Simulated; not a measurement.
# ReBr6RbK, a composed functional: a self-consistent calculation at fixed positions

Program: an electronic-structure code (development build), plane waves with its own PAW datasets. The cell is a crystal's, with a point defect. It was generated, and needn't be a real material.

## Input

Lengths are in Å, energies in eV and positions fractional. Keys for the starting density, mixing and convergence are left out.

```yaml
crystal:
  lattice:
    - [0.073342, 5.346475, 5.31909]
    - [5.180438, 0.185268, 5.207164]
    - [5.281836, 5.335947, 0.08387]
  atoms:
    - { symbol: Re, position: [0.938969, 0.050273, 0.966459] }
    - { symbol: Br, position: [0.710354, 0.253963, 0.252277] }
    - { symbol: Br, position: [0.22318, 0.761821, 0.263101] }
    - { symbol: Br, position: [0.199912, 0.799497, 0.759367] }
    - { symbol: Br, position: [0.762251, 0.241847, 0.733763] }
    - { symbol: Br, position: [0.275737, 0.216301, 0.749197] }
    - { symbol: Br, position: [0.710824, 0.798377, 0.263968] }
    - { symbol: Rb, position: [0.317208, 0.256999, 0.194347] }
    - { symbol: K, position: [0.798723, 0.755234, 0.717337] }
kpoints:
  mp_grid: { grid: [2, 2, 2], shift: [0, 0, 0] }
magnetization:
  spin_polarized: false
scf:
  occupations: { method: fermi_dirac }
hamiltonian:
  pseudopotentials: { kind: paw }
  xc:
    exchange: pbe
    correlation: pbe
    exx: { coeff: 0.236, omega: 0.12 }
total_charge: 2
basis:
  ecutwfc: 420
```

## Result

The hybrid ran on the mesh above. Its free energy and density were then corrected to a 3×3×3 mesh, by adding the change that a PBE run showed between the two meshes.

- Free energy: -32400.5602 eV per cell, -3600.0622 eV per atom (its zero depends on the PAW datasets)
- Valence electrons: 73
- k-points at the start of the run: 8
- Spin: not polarised

Electrons near each atom are the smooth valence density's integral over a sphere (radii in Å: Re 1.40, Br 1.40, Rb 1.40, K 1.40). The spheres may overlap, only waves up to 11 Å⁻¹ are summed, and the values aren't ionic charges.

| Atom | Electrons |
|---|---|
| Re 1 | 13.40 |
| Br 2 | 5.95 |
| Br 3 | 5.91 |
| Br 4 | 6.06 |
| Br 5 | 6.24 |
| Br 6 | 5.89 |
| Br 7 | 5.97 |
| Rb 8 | 7.44 |
| K 9 | 7.77 |

Long-wave Fourier components of the smooth valence density, as its integral over the cell times exp(-iG·r), in electrons:

| h k l | d, Å | Re | Im |
|---|---|---|---|
| 1 1 1 | 6.159 | 14.2 | 2.84 |
| 1 0 0 | 6.045 | 10.4 | 5.02 |
| 0 0 1 | 6.030 | 11.9 | 2.90 |
| 0 1 0 | 5.876 | 16.8 | -3.64 |
| 1 0 1 | 5.244 | 6.07 | 9.86 |
| 1 1 0 | 5.218 | 9.17 | 7.75 |
| 0 1 1 | 5.192 | 8.40 | -3.28 |
| 2 1 1 | 3.770 | 9.17 | 2.84 |
| 1 1 2 | 3.753 | 11.8 | 5.00 |
| 1 0 -1 | 3.692 | 11.0 | -7.61 |
| 1 2 1 | 3.669 | 13.7 | -0.58 |
| 0 1 -1 | 3.631 | 11.1 | -9.03 |
| 1 -1 0 | 3.629 | 10.2 | -0.40 |
| 2 1 2 | 3.219 | 6.17 | 7.83 |

This state isn't known to be the ground state.
